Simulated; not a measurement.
# Ga4Na, PBE: a self-consistent calculation at fixed positions

Program: an electronic-structure code (development build), plane waves with its own PAW datasets. The cell is a crystal's, with a point defect. It was generated, and needn't be a real material.

## Input

Lengths are in Å, energies in eV and positions fractional. Keys for the starting density, mixing and convergence are left out.

```yaml
crystal:
  lattice:
    - [0.020056, 4.286097, 0.022819]
    - [4.272758, 0.020056, 0.034439]
    - [2.10052, 2.122672, -5.681276]
  atoms:
    - { symbol: Ga, position: [0.734103, 0.269212, 0.528856] }
    - { symbol: Ga, position: [0.257346, 0.718051, 0.511624] }
    - { symbol: Ga, position: [0.951552, 0.965612, 0.991828] }
    - { symbol: Ga, position: [0.381963, 0.381662, 0.210513] }
    - { symbol: Na, position: [0.575208, 0.589126, 0.815699] }
kpoints:
  mp_grid: { grid: [5, 5, 3], shift: [0.0, 0.0, 0.0] }
magnetization:
  spin_polarized: false
scf:
  occupations: { method: fermi_dirac }
  lower_state_search: "off"
hamiltonian:
  pseudopotentials: { kind: paw }
  xc: pbe
basis:
  ecutwfc: 420
```

## Result

- Free energy: -16616.7023 eV per cell, -3323.3405 eV per atom (its zero depends on the PAW datasets)
- Energy extrapolated to zero smearing: -16616.6627 eV per cell
- Valence electrons: 61
- k-points at the start of the run: 38
- Spin: not polarised

Electrons near each atom are the smooth valence density's integral over a sphere (radii in Å: Ga 1.40, Na 1.40). The spheres may overlap, only waves up to 11 Å⁻¹ are summed, and the values aren't ionic charges.

| Atom | Electrons |
|---|---|
| Ga 1 | 11.86 |
| Ga 2 | 11.86 |
| Ga 3 | 11.64 |
| Ga 4 | 11.92 |
| Na 5 | 8.69 |

Long-wave Fourier components of the smooth valence density, as its integral over the cell times exp(-iG·r), in electrons:

| h k l | d, Å | Re | Im |
|---|---|---|---|
| 0 0 1 | 5.709 | -5.28 | -0.29 |
| 1 0 0 | 4.026 | -5.87 | -0.60 |
| 0 1 0 | 4.022 | -7.10 | -1.02 |
| 1 0 1 | 3.999 | -4.30 | 4.57 |
| 0 1 1 | 3.980 | -0.41 | 3.83 |
| 1 1 1 | 3.040 | 5.22 | 8.32 |
| 1 -1 0 | 3.012 | 7.06 | 1.59 |
| 0 1 -1 | 2.865 | 15.7 | 0.39 |
| 1 0 -1 | 2.861 | 15.3 | 1.25 |
| 0 0 2 | 2.855 | 13.6 | -3.02 |
| 1 0 2 | 2.831 | 13.2 | 5.40 |
| 0 1 2 | 2.820 | 7.72 | 5.68 |
| 1 1 0 | 2.704 | 28.3 | 8.42 |
| 1 -1 1 | 2.668 | 28.9 | -3.40 |

This state isn't known to be the ground state.
